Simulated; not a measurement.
# WRh3O, r2SCAN: a self-consistent calculation at fixed positions

Program: an electronic-structure code (development build), plane waves with its own PAW datasets. The cell is a known structure type with other elements put in, at an estimated volume. It was generated, and needn't be a real material.

## Input

Lengths are in Å, energies in eV and positions fractional. Keys for the starting density, mixing and convergence are left out.

```yaml
crystal:
  lattice:
    - [3.95999324, 0.0, 0.0]
    - [0.0, 3.95999324, 0.0]
    - [0.0, 0.0, 3.95999324]
  atoms:
    - { symbol: W, position: [0.0, 0.0, 0.0] }
    - { symbol: Rh, position: [0.0, 0.5, 0.5] }
    - { symbol: Rh, position: [0.5, 0.0, 0.5] }
    - { symbol: Rh, position: [0.5, 0.5, 0.0] }
    - { symbol: O, position: [0.5, 0.5, 0.5] }
kpoints:
  mp_grid: { grid: [5, 5, 5], shift: [0.5, 0.5, 0.5] }
magnetization:
  spin_polarized: false
scf:
  occupations: { method: fermi_dirac }
  lower_state_search: "off"
hamiltonian:
  pseudopotentials: { kind: paw }
  xc: r2scan
basis:
  ecutwfc: 500
```

## Result

- Free energy: -30206.7763 eV per cell, -6041.3553 eV per atom (its zero depends on the PAW datasets)
- Energy extrapolated to zero smearing: -30206.6543 eV per cell
- Valence electrons: 71
- k-points at the start of the run: 10
- Spin: not polarised

Electrons near each atom are the smooth valence density's integral over a sphere (radii in Å: W 1.40, Rh 1.40, O 0.95). The spheres may overlap, only waves up to 11 Å⁻¹ are summed, and the values aren't ionic charges.

| Atom | Electrons |
|---|---|
| W 1 | 12.31 |
| Rh 2 | 16.78 |
| Rh 3 | 16.78 |
| Rh 4 | 16.78 |
| O 5 | 6.02 |

Long-wave Fourier components of the smooth valence density, as its integral over the cell times exp(-iG·r), in electrons:

| h k l | d, Å | Re | Im |
|---|---|---|---|
| 0 0 1 | 3.960 | -8.29 | 0.00 |
| 0 1 0 | 3.960 | -8.29 | 0.00 |
| 1 0 0 | 3.960 | -8.29 | 0.00 |
| 0 1 1 | 2.800 | 0.61 | 0.00 |
| 0 1 -1 | 2.800 | 0.61 | 0.00 |
| 1 0 1 | 2.800 | 0.61 | 0.00 |
| 1 0 -1 | 2.800 | 0.61 | 0.00 |
| 1 1 0 | 2.800 | 0.61 | 0.00 |
| 1 -1 0 | 2.800 | 0.61 | 0.00 |
| 1 1 1 | 2.286 | 25.7 | 0.00 |
| 1 1 -1 | 2.286 | 25.7 | 0.00 |
| 1 -1 1 | 2.286 | 25.7 | 0.00 |
| 1 -1 -1 | 2.286 | 25.7 | 0.00 |
| 0 0 2 | 1.980 | 26.5 | 0.00 |

This state isn't known to be the ground state.
